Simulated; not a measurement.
# Fe2O6Bi2, PBE +U: a self-consistent calculation at fixed positions

Program: an electronic-structure code (development build), plane waves with its own PAW datasets. The cell matches entry 1531017 of the Crystallography Open Database, at 1.032 times its volume per atom.

## Input

Lengths are in Å, energies in eV and positions fractional. Keys for the starting density, mixing and convergence are left out.

```yaml
crystal:
  lattice:
    - [3.99428482, 0.0, 0.0]
    - [0.0557704, 7.98836749, 0.0]
    - [0.0278852, 0.02769317, 3.99409278]
  atoms:
    - { symbol: Fe, position: [0.5, 0.25, 0.5], spin: 4.0 }
    - { symbol: Fe, position: [0.5, 0.75, 0.5], spin: -4.0 }
    - { symbol: O, position: [0.0, 0.25, 0.5], spin: 0.0 }
    - { symbol: O, position: [0.0, 0.75, 0.5], spin: 0.0 }
    - { symbol: O, position: [0.5, 0.0, 0.5], spin: 0.0 }
    - { symbol: O, position: [0.5, 0.5, 0.5], spin: 0.0 }
    - { symbol: O, position: [0.5, 0.25, 0.0], spin: 0.0 }
    - { symbol: O, position: [0.5, 0.75, 0.0], spin: 0.0 }
    - { symbol: Bi, position: [0.0, 0.0, 0.0], spin: 0.0 }
    - { symbol: Bi, position: [0.0, 0.5, 0.0], spin: 0.0 }
kpoints:
  mp_grid: { grid: [5, 3, 5], shift: [0.5, 0.0, 0.5] }
magnetization:
  spin_polarized: true
scf:
  occupations: { method: fermi_dirac }
hamiltonian:
  pseudopotentials: { kind: paw }
  xc: pbe
  hubbard: { projectors: atomic, sites: [{ species: Fe, l: d, u_eff: 2.28 }] }
basis:
  ecutwfc: 420
```

## Result

- Free energy: -37151.0803 eV per cell, -3715.1080 eV per atom (its zero depends on the PAW datasets)
- Energy extrapolated to zero smearing: -37151.0453 eV per cell
- Valence electrons: 98
- k-points at the start of the run: 24
- Spin: collinear
- Total spin moment of the cell: about 0.0 μB

Electrons near each atom are the smooth valence density's integral over a sphere (radii in Å: Fe 1.40, O 0.95, Bi 1.40). The spheres may overlap, only waves up to 11 Å⁻¹ are summed, and the values aren't ionic charges. The spin moments are the program's own, from other spheres that don't overlap.

| Atom | Electrons | Spin moment, μB |
|---|---|---|
| Fe 1 | 15.97 | 3.70 |
| Fe 2 | 15.97 | -3.70 |
| O 3 | 5.62 | 0.15 |
| O 4 | 5.62 | -0.15 |
| O 5 | 5.62 | 0.00 |
| O 6 | 5.62 | 0.00 |
| O 7 | 5.62 | 0.15 |
| O 8 | 5.62 | -0.15 |
| Bi 9 | 12.32 | 0.00 |
| Bi 10 | 12.32 | 0.00 |

Long-wave Fourier components of the smooth valence density, as its integral over the cell times exp(-iG·r), in electrons:

| h k l | d, Å | Re | Im |
|---|---|---|---|
| 0 0 1 | 3.994 | -16.0 | 0.00 |
| 1 0 0 | 3.994 | -16.0 | 0.00 |
| 0 2 0 | 3.994 | -16.0 | 0.00 |
| 1 0 1 | 2.834 | 27.6 | 0.00 |
| 0 2 1 | 2.834 | 27.6 | 0.00 |
| 1 2 0 | 2.834 | 27.6 | 0.00 |
| 1 0 -1 | 2.814 | 27.5 | 0.00 |
| 0 2 -1 | 2.814 | 27.5 | 0.00 |
| 1 -2 0 | 2.814 | 27.5 | 0.00 |
| 1 2 1 | 2.322 | 14.1 | 0.00 |
| 1 2 -1 | 2.301 | 13.9 | 0.00 |
| 1 -2 -1 | 2.301 | 13.9 | 0.00 |
| 1 -2 1 | 2.301 | 13.9 | 0.00 |
| 0 0 2 | 1.997 | 43.5 | 0.00 |

This state isn't known to be the ground state.
